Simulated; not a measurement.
# VF3K, a composed functional: a self-consistent calculation at fixed positions

Program: an electronic-structure code (development build), plane waves with its own PAW datasets. The cell matches entry 4344527 of the Crystallography Open Database, at 0.968 times its volume per atom.

## Input

Lengths are in Å, energies in eV and positions fractional. Keys for the starting density, mixing and convergence are left out.

```yaml
crystal:
  lattice:
    - [4.08590465, 0.0, 0.0]
    - [0.0, 4.08590465, 0.0]
    - [0.0, 0.0, 4.08590465]
  atoms:
    - { symbol: V, position: [0.5, 0.5, 0.5] }
    - { symbol: F, position: [0.5, 0.5, 0.0] }
    - { symbol: F, position: [0.0, 0.5, 0.5] }
    - { symbol: F, position: [0.5, 0.0, 0.5] }
    - { symbol: K, position: [0.0, 0.0, 0.0] }
kpoints:
  mp_grid: { grid: [5, 5, 5], shift: [0.0, 0.0, 0.0] }
magnetization:
  spin_polarized: false
scf:
  occupations: { method: fermi_dirac }
  lower_state_search: "off"
hamiltonian:
  pseudopotentials: { kind: paw }
  xc: { exchange: r2scan, correlation: pbe }
basis:
  ecutwfc: 500
```

## Result

- Free energy: -6893.0150 eV per cell, -1378.6030 eV per atom (its zero depends on the PAW datasets)
- Energy extrapolated to zero smearing: -6892.9080 eV per cell
- Valence electrons: 43
- k-points at the start of the run: 10
- Spin: not polarised

Electrons near each atom are the smooth valence density's integral over a sphere (radii in Å: V 1.40, F 0.96, K 1.40). The spheres may overlap, only waves up to 11 Å⁻¹ are summed, and the values aren't ionic charges.

| Atom | Electrons |
|---|---|
| V 1 | 12.46 |
| F 2 | 6.79 |
| F 3 | 6.79 |
| F 4 | 6.79 |
| K 5 | 7.84 |

Long-wave Fourier components of the smooth valence density, as its integral over the cell times exp(-iG·r), in electrons:

| h k l | d, Å | Re | Im |
|---|---|---|---|
| 0 0 1 | 4.086 | -9.84 | 0.00 |
| 0 1 0 | 4.086 | -9.84 | 0.00 |
| 1 0 0 | 4.086 | -9.84 | 0.00 |
| 0 1 1 | 2.889 | 7.62 | 0.00 |
| 0 1 -1 | 2.889 | 7.62 | 0.00 |
| 1 0 1 | 2.889 | 7.62 | 0.00 |
| 1 0 -1 | 2.889 | 7.62 | 0.00 |
| 1 1 0 | 2.889 | 7.62 | 0.00 |
| 1 -1 0 | 2.889 | 7.62 | 0.00 |
| 1 1 1 | 2.359 | 11.0 | 0.00 |
| 1 1 -1 | 2.359 | 11.0 | 0.00 |
| 1 -1 1 | 2.359 | 11.0 | 0.00 |
| 1 -1 -1 | 2.359 | 11.0 | 0.00 |
| 0 0 2 | 2.043 | 21.3 | 0.00 |

This state isn't known to be the ground state.
